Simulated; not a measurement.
# O3CoNd, r2SCAN +U: a self-consistent calculation at fixed positions

Program: an electronic-structure code (development build), plane waves with its own PAW datasets. The cell is strained, with displaced atoms. It was generated, and needn't be a real material.

## Input

Lengths are in Å, energies in eV and positions fractional. Keys for the starting density, mixing and convergence are left out.

```yaml
crystal:
  lattice:
    - [3.696782, 0.042909, -0.045727]
    - [0.042909, 3.791667, -0.04064]
    - [-0.045727, -0.04064, 3.801771]
  atoms:
    - { symbol: O, position: [0.518752, 0.511176, 0.974461] }
    - { symbol: O, position: [0.005583, 0.488592, 0.509968] }
    - { symbol: O, position: [0.532153, 0.974604, 0.493353] }
    - { symbol: Co, position: [0.502915, 0.48738, 0.481251] }
    - { symbol: Nd, position: [0.021631, 0.996992, 0.988872] }
kpoints:
  mp_grid: { grid: [5, 5, 5], shift: [0.5, 0.5, 0.0] }
magnetization:
  spin_polarized: false
scf:
  occupations: { method: fermi_dirac, width: 0.0145 }
hamiltonian:
  pseudopotentials: { kind: paw }
  xc: r2scan
  hubbard:
    projectors: atomic
    sites:
      - { species: Co, l: d, u_eff: 6.4 }
      - { species: O, l: p, u_eff: 4.41 }
basis:
  ecutwfc: 500
```

## Result

- Free energy: -14177.2687 eV per cell, -2835.4537 eV per atom (its zero depends on the PAW datasets)
- Energy extrapolated to zero smearing: -14177.2619 eV per cell
- Valence electrons: 49
- k-points at the start of the run: 63
- Spin: not polarised

Electrons near each atom are the smooth valence density's integral over a sphere (radii in Å: O 0.95, Co 1.39, Nd 1.40). The spheres may overlap, only waves up to 11 Å⁻¹ are summed, and the values aren't ionic charges.

| Atom | Electrons |
|---|---|
| O 1 | 5.82 |
| O 2 | 5.85 |
| O 3 | 5.82 |
| Co 4 | 18.09 |
| Nd 5 | 11.29 |

Eigenvalues of the Hubbard occupation matrices (for one spin):

- O 1 2p: 0.87 0.95 0.95
- O 2 2p: 0.86 0.95 0.95
- O 3 2p: 0.87 0.95 0.95
- Co 4 3d: 0.38 0.41 1.00 1.00 1.00

Long-wave Fourier components of the smooth valence density, as its integral over the cell times exp(-iG·r), in electrons:

| h k l | d, Å | Re | Im |
|---|---|---|---|
| 0 0 1 | 3.800 | -10.5 | -0.09 |
| 0 1 0 | 3.790 | -10.5 | -0.12 |
| 1 0 0 | 3.695 | -10.4 | 0.59 |
| 0 1 -1 | 2.712 | 13.2 | 0.31 |
| 1 0 -1 | 2.682 | 12.8 | -2.70 |
| 1 1 0 | 2.676 | 12.8 | -0.70 |
| 0 1 1 | 2.656 | 12.7 | 1.59 |
| 1 0 1 | 2.618 | 12.6 | 0.37 |
| 1 -1 0 | 2.617 | 12.9 | -0.22 |
| 1 1 -1 | 2.222 | 3.94 | -1.31 |
| 1 -1 -1 | 2.158 | 3.63 | -0.86 |
| 1 1 1 | 2.156 | 3.97 | -2.19 |
| 1 -1 1 | 2.153 | 3.55 | -1.80 |
| 0 0 2 | 1.900 | 19.9 | 3.29 |

This state isn't known to be the ground state.
